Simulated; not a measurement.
# Fe, a composed functional: a self-consistent calculation at fixed positions

Program: an electronic-structure code (development build), plane waves with its own PAW datasets. The system is an isolated atom, molecule or cluster in a periodic box.

## Input

Lengths are in Å, energies in eV and positions fractional. Keys for the starting density, mixing and convergence are left out.

```yaml
crystal:
  lattice:
    - [9.803094, 0.0, 0.0]
    - [0.0, 8.95694, 0.0]
    - [0.0, 0.0, 11.683429]
  atoms:
    - { symbol: Fe, position: [0.507245, 0.223352, 0.377585] }
kpoints:
  mp_grid: { grid: [1, 1, 1], shift: [0.0, 0.0, 0.0] }
magnetization:
  spin_polarized: false
scf:
  occupations: { method: fermi_dirac }
  lower_state_search: "off"
hamiltonian:
  pseudopotentials: { kind: paw }
  xc: { exchange: r2scan, correlation: pbe }
basis:
  ecutwfc: 500
```

## Result

- Free energy: -4475.8613 eV per cell, -4475.8613 eV per atom (its zero depends on the PAW datasets)
- Energy extrapolated to zero smearing: -4475.4807 eV per cell
- Valence electrons: 16
- k-points at the start of the run: 1
- Spin: not polarised

Electrons near each atom are the smooth valence density's integral over a sphere (radii in Å: Fe 1.40). The spheres may overlap, only waves up to 11 Å⁻¹ are summed, and the values aren't ionic charges.

| Atom | Electrons |
|---|---|
| Fe 1 | 14.80 |

Long-wave Fourier components of the smooth valence density, as its integral over the cell times exp(-iG·r), in electrons:

| h k l | d, Å | Re | Im |
|---|---|---|---|
| 0 0 1 | 11.683 | -11.2 | -10.8 |
| 1 0 0 | 9.803 | -15.3 | 0.70 |
| 0 1 0 | 8.957 | 2.54 | -15.0 |
| 1 0 1 | 7.510 | 11.2 | 9.89 |
| 1 0 -1 | 7.510 | 10.3 | -10.9 |
| 0 1 1 | 7.108 | -11.9 | 8.79 |
| 0 1 -1 | 7.108 | 8.40 | 12.2 |
| 1 1 0 | 6.612 | -1.78 | 14.6 |
| 1 -1 0 | 6.612 | -3.10 | -14.3 |
| 0 0 2 | 5.842 | 0.47 | 14.3 |
| 1 1 1 | 5.755 | 11.1 | -9.00 |
| 1 1 -1 | 5.755 | -8.63 | -11.4 |
| 1 -1 1 | 5.755 | -7.55 | 12.2 |
| 1 -1 -1 | 5.755 | 11.9 | 7.94 |

A later search on this cell and these settings reached a state 986 meV per atom lower, so the state above isn't the ground state.
